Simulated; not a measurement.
# Na2Nb2O6, r2SCAN: a self-consistent calculation at fixed positions

Program: an electronic-structure code (development build), plane waves with its own PAW datasets. The cell matches entry 9015979 of the Crystallography Open Database, at 0.997 times its volume per atom.

## Input

Lengths are in Å, energies in eV and positions fractional. Keys for the starting density, mixing and convergence are left out.

```yaml
crystal:
  lattice:
    - [2.66473, 4.615441, 0.0]
    - [-2.66473, 4.615441, 0.0]
    - [0.0, -3.076961, 5.198265]
  atoms:
    - { symbol: Na, position: [0.357, 0.357, 0.071] }
    - { symbol: Na, position: [0.643, 0.643, 0.929] }
    - { symbol: Nb, position: [0.1494, 0.1494, 0.4482] }
    - { symbol: Nb, position: [0.8506, 0.8506, 0.5518] }
    - { symbol: O, position: [0.545, 0.981, 0.717] }
    - { symbol: O, position: [0.191, 0.545, 0.717] }
    - { symbol: O, position: [0.981, 0.191, 0.717] }
    - { symbol: O, position: [0.455, 0.019, 0.283] }
    - { symbol: O, position: [0.809, 0.455, 0.283] }
    - { symbol: O, position: [0.019, 0.809, 0.283] }
kpoints:
  mp_grid: { grid: [4, 4, 4], shift: [0.0, 0.0, 0.5] }
magnetization:
  spin_polarized: false
scf:
  occupations: { method: fermi_dirac }
  lower_state_search: "off"
hamiltonian:
  pseudopotentials: { kind: paw }
  xc: r2scan
basis:
  ecutwfc: 500
```

## Result

- Free energy: -15527.4805 eV per cell, -1552.7480 eV per atom (its zero depends on the PAW datasets)
- Energy extrapolated to zero smearing: -15527.4805 eV per cell
- Valence electrons: 80
- k-points at the start of the run: 12
- Spin: not polarised

Electrons near each atom are the smooth valence density's integral over a sphere (radii in Å: Na 1.40, Nb 1.40, O 0.95). The spheres may overlap, only waves up to 11 Å⁻¹ are summed, and the values aren't ionic charges.

| Atom | Electrons |
|---|---|
| Na 1 | 8.41 |
| Na 2 | 8.41 |
| Nb 3 | 11.93 |
| Nb 4 | 11.93 |
| O 5 | 5.78 |
| O 6 | 5.78 |
| O 7 | 5.78 |
| O 8 | 5.78 |
| O 9 | 5.78 |
| O 10 | 5.78 |

Long-wave Fourier components of the smooth valence density, as the integral over the cell of the density times exp(-iG·r), in electrons:

| h k l | d, Å | Re | Im |
|---|---|---|---|
| 0 0 1 | 5.198 | -11.3 | 0.00 |
| 0 1 0 | 4.426 | 5.44 | 0.00 |
| 1 0 0 | 4.426 | 5.44 | 0.00 |
| 1 1 -1 | 4.426 | 5.44 | 0.00 |
| 0 1 -1 | 3.972 | -14.7 | 0.00 |
| 1 0 -1 | 3.972 | -14.7 | 0.00 |
| 1 1 0 | 3.972 | -14.7 | 0.00 |
| 0 1 1 | 2.978 | -18.7 | 0.00 |
| 1 0 1 | 2.978 | -18.7 | 0.00 |
| 1 1 -2 | 2.978 | -18.7 | 0.00 |
| 1 2 -1 | 2.665 | 13.5 | 0.00 |
| 1 -1 0 | 2.665 | 13.5 | 0.00 |
| 2 1 -1 | 2.665 | 13.5 | 0.00 |
| 0 0 2 | 2.599 | -5.57 | 0.00 |

This state isn't known to be the ground state.
